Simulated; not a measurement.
# Sn7Ru2Li, PBE: a self-consistent calculation at fixed positions

Program: an electronic-structure code (development build), plane waves with its own PAW datasets. The system is an isolated atom, molecule or cluster in a periodic box.

## Input

Lengths are in Å, energies in eV and positions fractional. Keys for the starting density, mixing and convergence are left out.

```yaml
crystal:
  lattice:
    - [16.099923, 0.0, 0.0]
    - [0.0, 17.42211, 0.0]
    - [0.0, 0.0, 14.486463]
  atoms:
    - { symbol: Sn, position: [0.463555085, 0.530070582, 0.592724668] }
    - { symbol: Ru, position: [0.500902626, 0.425851771, 0.442595576] }
    - { symbol: Sn, position: [0.351768778, 0.489117645, 0.390561702] }
    - { symbol: Ru, position: [0.502865296, 0.675248427, 0.553329179] }
    - { symbol: Sn, position: [0.648578595, 0.446610074, 0.544190455] }
    - { symbol: Sn, position: [0.537635909, 0.573500754, 0.399701388] }
    - { symbol: Sn, position: [0.353973153, 0.654794451, 0.452870205] }
    - { symbol: Sn, position: [0.643917542, 0.611780394, 0.609438298] }
    - { symbol: Sn, position: [0.510753595, 0.324751573, 0.600595917] }
    - { symbol: Li, position: [0.351421405, 0.395584989, 0.54726118] }
kpoints:
  mp_grid: { grid: [1, 1, 1], shift: [0.0, 0.0, 0.0] }
magnetization:
  spin_polarized: false
scf:
  occupations: { method: fermi_dirac, width: 0.0652 }
  lower_state_search: "off"
hamiltonian:
  pseudopotentials: { kind: paw }
  xc: pbe
total_charge: 1
basis:
  ecutwfc: 420
```

## Result

- Free energy: -54118.3359 eV per cell, -5411.8336 eV per atom (its zero depends on the PAW datasets)
- Energy extrapolated to zero smearing: -54118.2040 eV per cell
- Valence electrons: 132
- k-points at the start of the run: 1
- Spin: not polarised

Electrons near each atom are the smooth valence density's integral over a sphere (radii in Å: Sn 1.40, Ru 1.40, Li 1.40). The spheres may overlap, only waves up to 11 Å⁻¹ are summed, and the values aren't ionic charges.

| Atom | Electrons |
|---|---|
| Sn 1 | 12.16 |
| Ru 2 | 14.92 |
| Sn 3 | 12.15 |
| Ru 4 | 14.89 |
| Sn 5 | 12.10 |
| Sn 6 | 12.12 |
| Sn 7 | 12.06 |
| Sn 8 | 12.11 |
| Sn 9 | 12.03 |
| Li 10 | 2.43 |

Long-wave Fourier components of the smooth valence density, as its integral over the cell times exp(-iG·r), in electrons:

| h k l | d, Å | Re | Im |
|---|---|---|---|
| 0 1 0 | 17.422 | -99.8 | 16.4 |
| 1 0 0 | 16.100 | -106 | -0.90 |
| 0 0 1 | 14.486 | -112 | 7.56 |
| 1 1 0 | 11.824 | 82.1 | -11.2 |
| 1 -1 0 | 11.824 | 75.6 | 10.8 |
| 0 1 1 | 11.139 | 85.1 | -15.5 |
| 0 1 -1 | 11.139 | 83.1 | -13.4 |
| 1 0 1 | 10.769 | 74.0 | -6.38 |
| 1 0 -1 | 10.769 | 106 | 8.36 |
| 1 1 1 | 9.160 | -59.7 | 7.76 |
| 1 1 -1 | 9.160 | -82.2 | 13.4 |
| 1 -1 1 | 9.160 | -48.4 | -4.16 |
| 1 -1 -1 | 9.160 | -75.9 | -14.7 |
| 0 2 0 | 8.711 | 33.6 | -17.1 |

This state isn't known to be the ground state.
